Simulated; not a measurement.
# InNi3O6, r2SCAN +U: a self-consistent calculation at fixed positions

Program: an electronic-structure code (development build), plane waves with its own PAW datasets. The cell is a known structure type with other elements put in, then strained and with its atoms displaced. It was generated, and needn't be a real material.

## Input

Lengths are in Å, energies in eV and positions fractional. Keys for the starting density, mixing and convergence are left out.

```yaml
crystal:
  lattice:
    - [4.820499, 0.055969, 0.000161]
    - [-2.361779, 4.138843, 0.034927]
    - [-2.393948, 1.397277, 4.323598]
  atoms:
    - { symbol: In, position: [0.150791, 0.849723, 0.422184] }
    - { symbol: Ni, position: [0.644008, 0.355829, 0.95096] }
    - { symbol: Ni, position: [0.30905, 0.63919, 0.026342] }
    - { symbol: O, position: [0.439033, 0.267604, 0.234251] }
    - { symbol: O, position: [0.742956, 0.952032, 0.260649] }
    - { symbol: O, position: [0.041801, 0.541368, 0.239724] }
    - { symbol: Ni, position: [0.817488, 0.101381, 0.569579] }
    - { symbol: O, position: [0.53087, 0.751438, 0.751145] }
    - { symbol: O, position: [0.221829, 0.047256, 0.746317] }
    - { symbol: O, position: [0.948564, 0.467247, 0.747108] }
kpoints:
  mp_grid: { grid: [5, 5, 4], shift: [0.5, 0.5, 0.0] }
magnetization:
  spin_polarized: false
scf:
  occupations: { method: cold, width: 0.1434 }
  lower_state_search: "off"
hamiltonian:
  pseudopotentials: { kind: paw }
  xc: r2scan
  hubbard:
    projectors: all-electron-ortho-atomic
    sites: [{ species: Ni, l: d, u_eff: 5.83 }]
basis:
  ecutwfc: 500
```

## Result

- Free energy: -26541.9116 eV per cell, -2654.1912 eV per atom (its zero depends on the PAW datasets)
- Energy extrapolated to zero smearing: -26541.9051 eV per cell
- Valence electrons: 103
- k-points at the start of the run: 51
- Spin: not polarised

Electrons near each atom are the smooth valence density's integral over a sphere (radii in Å: In 1.40, Ni 1.38, O 0.95). The spheres may overlap, only waves up to 11 Å⁻¹ are summed, and the values aren't ionic charges.

| Atom | Electrons |
|---|---|
| In 1 | 13.07 |
| Ni 2 | 18.69 |
| Ni 3 | 19.27 |
| O 4 | 5.86 |
| O 5 | 5.79 |
| O 6 | 5.89 |
| Ni 7 | 18.97 |
| O 8 | 5.94 |
| O 9 | 5.78 |
| O 10 | 5.83 |

Eigenvalues of the Hubbard occupation matrices (for one spin):

- Ni 2 3d: 0.41 0.73 0.99 1.00 1.00
- Ni 3 3d: 0.53 0.61 0.99 0.99 0.99
- Ni 7 3d: 0.41 0.79 0.98 0.99 0.99

Long-wave Fourier components of the smooth valence density, as its integral over the cell times exp(-iG·r), in electrons:

| h k l | d, Å | Re | Im |
|---|---|---|---|
| 0 0 1 | 4.312 | 7.66 | 4.15 |
| 1 0 0 | 4.017 | -2.43 | 3.45 |
| 0 1 0 | 3.946 | -2.11 | -1.48 |
| 1 -1 -1 | 3.944 | -2.09 | -6.90 |
| 0 1 1 | 3.529 | -25.6 | 3.33 |
| 1 0 -1 | 3.518 | -13.2 | -7.73 |
| 1 -1 0 | 3.468 | -18.9 | 4.91 |
| 1 0 1 | 2.576 | -28.8 | -8.77 |
| 1 -1 -2 | 2.557 | -31.9 | 3.53 |
| 0 1 -1 | 2.534 | -34.2 | -0.13 |
| 1 1 0 | 2.431 | 30.0 | 9.44 |
| 2 -1 -1 | 2.410 | 29.3 | 4.34 |
| 1 -2 -1 | 2.382 | 31.6 | -4.61 |
| 0 1 2 | 2.214 | -6.12 | -6.22 |

This state isn't known to be the ground state.
